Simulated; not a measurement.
# C3NH4, r2SCAN: a self-consistent calculation at fixed positions

Program: an electronic-structure code (development build), plane waves with its own PAW datasets. The system is an isolated atom, molecule or cluster in a periodic box.

## Input

Lengths are in Å, energies in eV and positions fractional. Keys for the starting density, mixing and convergence are left out.

```yaml
crystal:
  lattice:
    - [13.224866, 0.0, 0.0]
    - [0.0, 11.315264, 0.0]
    - [0.0, 0.0, 13.299589]
  atoms:
    - { symbol: C, position: [0.480251031, 0.535557949, 0.457033127] }
    - { symbol: C, position: [0.410802865, 0.497831729, 0.403554666] }
    - { symbol: "N", position: [0.558678993, 0.578244064, 0.526956687] }
    - { symbol: C, position: [0.590434447, 0.479581296, 0.584833044], spin: 1.0 }
    - { symbol: H, position: [0.352873211, 0.466318685, 0.361452282] }
    - { symbol: H, position: [0.612921895, 0.59292624, 0.480660298] }
    - { symbol: H, position: [0.647126789, 0.504512573, 0.638547718] }
    - { symbol: H, position: [0.616543827, 0.40707376, 0.534923289] }
kpoints:
  mp_grid: { grid: [1, 1, 1], shift: [0.0, 0.0, 0.0] }
magnetization:
  spin_polarized: true
scf:
  occupations: { method: fermi_dirac, width: 0.0414 }
hamiltonian:
  pseudopotentials: { kind: paw }
  xc: r2scan
basis:
  ecutwfc: 500
```

## Result

- Free energy: -1198.6230 eV per cell, -149.8279 eV per atom (its zero depends on the PAW datasets)
- Energy extrapolated to zero smearing: -1198.6230 eV per cell
- Valence electrons: 21
- k-points at the start of the run: 1
- Spin: collinear
- Total spin moment of the cell: about 1.0 μB

Electrons near each atom are the smooth valence density's integral over a sphere (radii in Å: C 1.06, N 1.02, H 0.66). The spheres may overlap, only waves up to 11 Å⁻¹ are summed, and the values aren't ionic charges. The spin moments are the program's own, from other spheres that don't overlap.

| Atom | Electrons | Spin moment, μB |
|---|---|---|
| C 1 | 4.48 | 0.00 |
| C 2 | 4.49 | 0.00 |
| N 3 | 5.54 | 0.01 |
| C 4 | 4.40 | 0.18 |
| H 5 | 0.93 | 0.00 |
| H 6 | 1.08 | 0.02 |
| H 7 | 0.90 | 0.00 |
| H 8 | 0.86 | 0.00 |

Long-wave Fourier components of the smooth valence density, as its integral over the cell times exp(-iG·r), in electrons:

| h k l | d, Å | Re | Im |
|---|---|---|---|
| 0 0 1 | 13.300 | -18.3 | -0.31 |
| 1 0 0 | 13.225 | -17.7 | 2.45 |
| 0 1 0 | 11.315 | -19.1 | 2.46 |
| 1 0 1 | 9.378 | 11.8 | -2.06 |
| 1 0 -1 | 9.378 | 19.4 | -2.81 |
| 0 1 1 | 8.618 | 16.7 | -2.07 |
| 0 1 -1 | 8.618 | 16.5 | -2.86 |
| 1 1 0 | 8.598 | 15.6 | -4.41 |
| 1 -1 0 | 8.598 | 16.7 | 0.39 |
| 1 1 1 | 7.220 | -10.1 | 4.08 |
| 1 1 -1 | 7.220 | -17.1 | 4.68 |
| 1 -1 1 | 7.220 | -11.1 | -0.98 |
| 1 -1 -1 | 7.220 | -18.3 | 0.21 |
| 0 0 2 | 6.650 | 11.7 | 0.28 |

This state isn't known to be the ground state.
